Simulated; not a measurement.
# K2Yb2Si2S8C, r2SCAN: a self-consistent calculation at fixed positions

Program: an electronic-structure code (development build), plane waves with its own PAW datasets. The cell is a crystal's, with a point defect. It was generated, and needn't be a real material.

## Input

Lengths are in Å, energies in eV and positions fractional. Keys for the starting density, mixing and convergence are left out.

```yaml
crystal:
  lattice:
    - [6.267458, 0.008439, -0.003239]
    - [0.008761, 6.504341, -0.005272]
    - [-2.644826, -0.010106, 8.063109]
  atoms:
    - { symbol: K, position: [0.275555, 0.187059, 0.070039] }
    - { symbol: K, position: [0.731201, 0.690216, 0.932593] }
    - { symbol: Yb, position: [0.22743, 0.166835, 0.545601] }
    - { symbol: Yb, position: [0.763868, 0.66416, 0.445186] }
    - { symbol: Si, position: [0.21903, 0.698097, 0.324819] }
    - { symbol: Si, position: [0.783755, 0.202954, 0.678488] }
    - { symbol: S, position: [0.017085, 0.435681, 0.298264] }
    - { symbol: S, position: [0.972898, 0.937678, 0.696438] }
    - { symbol: S, position: [0.97606, 0.933495, 0.278901] }
    - { symbol: S, position: [0.021854, 0.441546, 0.718791] }
    - { symbol: S, position: [0.581929, 0.201504, 0.827573] }
    - { symbol: S, position: [0.421403, 0.698547, 0.174839] }
    - { symbol: S, position: [0.42299, 0.756306, 0.573675] }
    - { symbol: S, position: [0.562286, 0.258427, 0.428072] }
    - { symbol: C, position: [0.190418, 0.737458, 0.828926] }
kpoints:
  mp_grid: { grid: [3, 3, 3], shift: [0.5, 0.0, 0.0] }
magnetization:
  spin_polarized: false
scf:
  occupations: { method: fermi_dirac }
  lower_state_search: standard
hamiltonian:
  pseudopotentials: { kind: paw }
  xc: r2scan
total_charge: 2
basis:
  ecutwfc: 500
```

## Result

- Free energy: -39499.7778 eV per cell, -2633.3185 eV per atom (its zero depends on the PAW datasets)
- Energy extrapolated to zero smearing: -39499.5419 eV per cell
- Valence electrons: 124
- k-points at the start of the run: 14
- Spin: not polarised

Electrons near each atom are the smooth valence density's integral over a sphere (radii in Å: K 1.40, Yb 1.40, Si 1.40, S 1.32, C 1.06). The spheres may overlap, only waves up to 11 Å⁻¹ are summed, and the values aren't ionic charges.

| Atom | Electrons |
|---|---|
| K 1 | 7.80 |
| K 2 | 7.81 |
| Yb 3 | 21.93 |
| Yb 4 | 21.94 |
| Si 5 | 4.26 |
| Si 6 | 4.20 |
| S 7 | 5.43 |
| S 8 | 5.60 |
| S 9 | 5.41 |
| S 10 | 5.44 |
| S 11 | 5.41 |
| S 12 | 5.41 |
| S 13 | 5.38 |
| S 14 | 5.36 |
| C 15 | 3.07 |

Long-wave Fourier components of the smooth valence density, as its integral over the cell times exp(-iG·r), in electrons:

| h k l | d, Å | Re | Im |
|---|---|---|---|
| 0 0 1 | 8.062 | -39.0 | 1.64 |
| 0 1 0 | 6.504 | -0.82 | 3.37 |
| 1 0 0 | 5.954 | 6.78 | -2.85 |
| 1 0 -1 | 5.718 | -9.74 | -1.92 |
| 0 1 -1 | 5.066 | -10.5 | -5.71 |
| 0 1 1 | 5.058 | 10.7 | 9.47 |
| 1 1 0 | 4.396 | -32.1 | -19.2 |
| 1 -1 0 | 4.387 | 32.6 | -20.4 |
| 1 1 -1 | 4.301 | 20.5 | 13.1 |
| 1 -1 -1 | 4.288 | -19.8 | 17.2 |
| 1 0 1 | 4.203 | -2.77 | 0.42 |
| 0 0 2 | 4.031 | 21.9 | 3.71 |
| 1 0 -2 | 3.961 | 19.9 | -0.38 |
| 1 1 1 | 3.531 | 16.1 | 16.4 |

This state isn't known to be the ground state.
